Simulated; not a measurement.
# Y2Ge2Al2, revPBE with spin-orbit coupling: a self-consistent calculation at fixed positions

Program: an electronic-structure code (development build), plane waves with its own PAW datasets. The cell is strained, with displaced atoms. It was generated, and needn't be a real material.

## Input

Lengths are in Å, energies in eV and positions fractional. Keys for the starting density, mixing and convergence are left out.

```yaml
crystal:
  lattice:
    - [4.067975, 0.094194, -0.010173]
    - [1.912594, -5.154965, 0.029024]
    - [0.014479, 0.037669, -5.791248]
  atoms:
    - { symbol: "Y", position: [0.32627, 0.325034, 0.746978] }
    - { symbol: "Y", position: [0.671302, 0.619214, 0.233233] }
    - { symbol: Ge, position: [0.574464, 0.826148, 0.728435] }
    - { symbol: Ge, position: [0.420036, 0.194463, 0.253774] }
    - { symbol: Al, position: [0.9667, 0.001335, 0.038098] }
    - { symbol: Al, position: [0.042257, 0.941464, 0.487385] }
kpoints:
  mp_grid: { grid: [5, 4, 3], shift: [0.5, 0.0, 0.5] }
magnetization:
  noncollinear: true
  spin_orbit: true
scf:
  occupations: { method: fermi_dirac, width: 0.016 }
hamiltonian:
  pseudopotentials: { kind: paw_fr }
  xc: revpbe
basis:
  ecutwfc: 420
```

## Result

- Free energy: -17388.7958 eV per cell, -2898.1326 eV per atom (its zero depends on the PAW datasets)
- Energy extrapolated to zero smearing: -17388.7950 eV per cell
- Valence electrons: 56
- k-points at the start of the run: 31
- Spin: spinor wavefunctions, with every site's spin moment under 0.01 μB

Electrons near each atom are the smooth valence density's integral over a sphere (radii in Å: Y 1.40, Ge 1.40, Al 1.40). The spheres may overlap, only waves up to 11 Å⁻¹ are summed, and the values aren't ionic charges.

| Atom | Electrons |
|---|---|
| Y 1 | 8.97 |
| Y 2 | 8.95 |
| Ge 3 | 13.19 |
| Ge 4 | 13.18 |
| Al 5 | 2.20 |
| Al 6 | 2.24 |

Long-wave Fourier components of the smooth valence density, as its integral over the cell times exp(-iG·r), in electrons:

| h k l | d, Å | Re | Im |
|---|---|---|---|
| 0 0 1 | 5.791 | -1.28 | -0.69 |
| 0 1 0 | 5.197 | 3.40 | -1.74 |
| 0 1 -1 | 3.893 | 8.15 | -3.71 |
| 1 0 0 | 3.847 | -23.6 | -0.44 |
| 0 1 1 | 3.844 | -10.5 | 1.89 |
| 1 1 0 | 3.727 | -20.4 | 0.13 |
| 1 0 1 | 3.218 | 1.77 | 0.19 |
| 1 0 -1 | 3.191 | 0.68 | 0.70 |
| 1 1 -1 | 3.135 | -1.54 | 2.63 |
| 1 1 1 | 3.134 | 3.86 | -2.52 |
| 0 0 2 | 2.895 | -27.9 | -3.51 |
| 1 -1 0 | 2.700 | 10.7 | -1.56 |
| 0 2 0 | 2.599 | -13.8 | 0.84 |
| 1 2 0 | 2.579 | 12.6 | 2.55 |

This state isn't known to be the ground state.
